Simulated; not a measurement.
# Fe2Ge2Er, PBE: a self-consistent calculation at fixed positions

Program: an electronic-structure code (development build), plane waves with its own PAW datasets. The cell matches entry 1539809 of the Crystallography Open Database, at 1.012 times its volume per atom.

## Input

Lengths are in Å, energies in eV and positions fractional. Keys for the starting density, mixing and convergence are left out.

```yaml
crystal:
  lattice:
    - [-1.97403155, 1.97403155, 5.22977789]
    - [1.97403155, -1.97403155, 5.22977789]
    - [1.97403155, 1.97403155, -5.22977789]
  atoms:
    - { symbol: Fe, position: [0.75, 0.25, 0.5], spin: 4.0 }
    - { symbol: Fe, position: [0.25, 0.75, 0.5], spin: -4.0 }
    - { symbol: Ge, position: [0.375, 0.375, 0.0] }
    - { symbol: Ge, position: [0.625, 0.625, 0.0] }
    - { symbol: Er, position: [0.0, 0.0, 0.0], spin: 3.0 }
kpoints:
  mp_grid: { grid: [5, 5, 6], shift: [0.5, 0.5, 0.0] }
magnetization:
  spin_polarized: true
scf:
  occupations: { method: fermi_dirac, width: 0.0196 }
hamiltonian:
  pseudopotentials: { kind: paw }
  xc: pbe
basis:
  ecutwfc: 420
```

## Result

- Free energy: -29640.2023 eV per cell, -5928.0405 eV per atom (its zero depends on the PAW datasets)
- Energy extrapolated to zero smearing: -29640.1962 eV per cell
- Valence electrons: 82
- k-points at the start of the run: 76 (the crystal's symmetry wasn't imposed)
- Spin: collinear
- Total spin moment of the cell: about 0.4 μB

Electrons near each atom are the smooth valence density's integral over a sphere (radii in Å: Fe 1.40, Ge 1.40, Er 1.40). The spheres may overlap, only waves up to 11 Å⁻¹ are summed, and the values aren't ionic charges. The spin moments are the program's own, from other spheres that don't overlap.

| Atom | Electrons | Spin moment, μB |
|---|---|---|
| Fe 1 | 15.89 | -1.13 |
| Fe 2 | 15.89 | -1.13 |
| Ge 3 | 13.40 | 0.04 |
| Ge 4 | 13.40 | 0.04 |
| Er 5 | 19.92 | 2.60 |

Long-wave Fourier components of the smooth valence density, as its integral over the cell times exp(-iG·r), in electrons:

| h k l | d, Å | Re | Im |
|---|---|---|---|
| 1 1 -1 | 5.230 | -9.79 | 0.00 |
| 0 1 0 | 3.694 | 1.07 | 0.00 |
| 0 1 -1 | 3.694 | 1.07 | 0.00 |
| 1 0 0 | 3.694 | 1.07 | 0.00 |
| 1 0 -1 | 3.694 | 1.07 | 0.00 |
| 0 0 1 | 2.792 | 10.4 | 0.00 |
| 1 -1 0 | 2.792 | 10.4 | 0.00 |
| 2 2 -2 | 2.615 | 16.1 | 0.00 |
| 1 2 -2 | 2.613 | 25.7 | 0.00 |
| 1 2 -1 | 2.613 | 25.7 | 0.00 |
| 2 1 -2 | 2.613 | 25.7 | 0.00 |
| 2 1 -1 | 2.613 | 25.7 | 0.00 |
| 0 2 -1 | 2.463 | 32.5 | 0.00 |
| 1 1 0 | 2.463 | 32.5 | 0.00 |

This state isn't known to be the ground state. An open f shell has many self-consistent states, and a run often ends in a higher one.
